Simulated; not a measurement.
# Cu3VSe4, PBE: a self-consistent calculation at fixed positions

Program: an electronic-structure code (development build), plane waves with its own PAW datasets. The cell is disordered. It was generated, and needn't be a real material.

## Input

Lengths are in Å, energies in eV and positions fractional. Keys for the starting density, mixing and convergence are left out.

```yaml
crystal:
  lattice:
    - [5.144399, 0.413686, -0.757983]
    - [0.571884, 5.243906, -1.10987]
    - [-0.007023, 0.669065, 6.90245]
  atoms:
    - { symbol: Cu, position: [0.919101, 0.885931, 0.026102] }
    - { symbol: Cu, position: [0.854315, 0.024627, 0.630162] }
    - { symbol: Cu, position: [0.389575, 0.913823, 0.83226] }
    - { symbol: V, position: [0.338002, 0.402373, 0.63844] }
    - { symbol: Se, position: [0.614218, 0.247631, 0.277806] }
    - { symbol: Se, position: [0.282906, 0.94884, 0.35853] }
    - { symbol: Se, position: [0.907606, 0.613845, 0.346797] }
    - { symbol: Se, position: [0.147624, 0.362024, 0.032679] }
kpoints:
  mp_grid: { grid: [4, 4, 3], shift: [0.5, 0.5, 0.5] }
magnetization:
  spin_polarized: false
scf:
  occupations: { method: fermi_dirac }
  lower_state_search: "off"
hamiltonian:
  pseudopotentials: { kind: paw }
  xc: pbe
basis:
  ecutwfc: 420
```

## Result

- Free energy: -44658.5869 eV per cell, -5582.3234 eV per atom (its zero depends on the PAW datasets)
- Energy extrapolated to zero smearing: -44658.4182 eV per cell
- Valence electrons: 134
- k-points at the start of the run: 24
- Spin: not polarised

Electrons near each atom are the smooth valence density's integral over a sphere (radii in Å: Cu 1.40, V 1.40, Se 1.40). The spheres may overlap, only waves up to 11 Å⁻¹ are summed, and the values aren't ionic charges.

| Atom | Electrons |
|---|---|
| Cu 1 | 18.04 |
| Cu 2 | 18.04 |
| Cu 3 | 18.06 |
| V 4 | 11.46 |
| Se 5 | 14.75 |
| Se 6 | 14.74 |
| Se 7 | 14.79 |
| Se 8 | 14.72 |

Long-wave Fourier components of the smooth valence density, as its integral over the cell times exp(-iG·r), in electrons:

| h k l | d, Å | Re | Im |
|---|---|---|---|
| 0 0 1 | 6.844 | 0.92 | -6.20 |
| 0 1 0 | 5.249 | 29.8 | 0.36 |
| 1 0 0 | 5.063 | 13.1 | -6.06 |
| 0 1 -1 | 4.347 | 6.91 | -10.4 |
| 1 0 -1 | 4.321 | -0.41 | 0.47 |
| 1 1 0 | 4.072 | -4.35 | 20.4 |
| 0 1 1 | 4.005 | -0.92 | 21.1 |
| 1 0 1 | 3.858 | 18.1 | -16.6 |
| 1 1 -1 | 3.776 | -13.5 | -6.42 |
| 0 0 2 | 3.422 | -2.49 | 5.95 |
| 1 -1 0 | 3.327 | 1.17 | -6.95 |
| 1 1 1 | 3.276 | -9.67 | 5.37 |
| 1 -1 -1 | 3.021 | 37.9 | -0.53 |
| 1 0 -2 | 3.004 | 15.0 | 14.6 |

This state isn't known to be the ground state.
